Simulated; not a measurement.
# P2O7Cu2, PBEsol: a self-consistent calculation at fixed positions

Program: an electronic-structure code (development build), plane waves with its own PAW datasets. The cell matches entry 1538528 of the Crystallography Open Database, at 1.021 times its volume per atom.

## Input

Lengths are in Å, energies in eV and positions fractional. Keys for the starting density, mixing and convergence are left out.

```yaml
crystal:
  lattice:
    - [3.43715417, 4.08712722, 0.0]
    - [3.43715417, -4.08712722, 0.0]
    - [1.4887152, 0.0, -4.36058916]
  atoms:
    - { symbol: P, position: [0.1998, 0.1998, 0.0883] }
    - { symbol: P, position: [0.8002, 0.8002, 0.9117] }
    - { symbol: O, position: [0.0, 0.0, 0.0] }
    - { symbol: O, position: [0.3568, 0.0502, 0.2708] }
    - { symbol: O, position: [0.9498, 0.6432, 0.7292] }
    - { symbol: O, position: [0.6432, 0.9498, 0.7292] }
    - { symbol: O, position: [0.0502, 0.3568, 0.2708] }
    - { symbol: O, position: [0.3759, 0.3759, 0.7839] }
    - { symbol: O, position: [0.6241, 0.6241, 0.2161] }
    - { symbol: Cu, position: [0.3122, 0.6878, 0.5] }
    - { symbol: Cu, position: [0.6878, 0.3122, 0.5] }
kpoints:
  mp_grid: { grid: [4, 4, 4], shift: [0.0, 0.0, 0.5] }
magnetization:
  spin_polarized: false
scf:
  occupations: { method: gaussian, width: 0.0379 }
  lower_state_search: "off"
hamiltonian:
  pseudopotentials: { kind: paw }
  xc: pbesol
basis:
  ecutwfc: 420
```

## Result

- Free energy: -18583.0956 eV per cell, -1689.3723 eV per atom (its zero depends on the PAW datasets)
- Energy extrapolated to zero smearing: -18583.0905 eV per cell
- Valence electrons: 90
- k-points at the start of the run: 20
- Spin: not polarised

Electrons near each atom are the smooth valence density's integral over a sphere (radii in Å: P 1.39, O 0.95, Cu 1.40). The spheres may overlap, only waves up to 11 Å⁻¹ are summed, and the values aren't ionic charges.

| Atom | Electrons |
|---|---|
| P 1 | 9.97 |
| P 2 | 9.97 |
| O 3 | 6.10 |
| O 4 | 5.88 |
| O 5 | 5.88 |
| O 6 | 5.88 |
| O 7 | 5.88 |
| O 8 | 5.90 |
| O 9 | 5.90 |
| Cu 10 | 18.71 |
| Cu 11 | 18.71 |

Long-wave Fourier components of the smooth valence density, as its integral over the cell times exp(-iG·r), in electrons:

| h k l | d, Å | Re | Im |
|---|---|---|---|
| 0 1 0 | 5.090 | -9.68 | 0.00 |
| 1 0 0 | 5.090 | -9.68 | 0.00 |
| 0 0 1 | 4.361 | -23.4 | 0.00 |
| 1 -1 0 | 4.087 | -9.58 | 0.00 |
| 0 1 1 | 3.823 | 9.86 | 0.00 |
| 1 0 1 | 3.823 | 9.86 | 0.00 |
| 1 1 0 | 3.253 | 16.0 | 0.00 |
| 1 1 1 | 3.138 | -45.1 | 0.00 |
| 1 -1 1 | 2.982 | 30.0 | 0.00 |
| 1 -1 -1 | 2.982 | 30.0 | 0.00 |
| 0 1 -1 | 2.962 | 19.4 | 0.00 |
| 1 0 -1 | 2.962 | 19.4 | 0.00 |
| 0 2 0 | 2.545 | -12.0 | 0.00 |
| 2 0 0 | 2.545 | -12.0 | 0.00 |

This state isn't known to be the ground state.
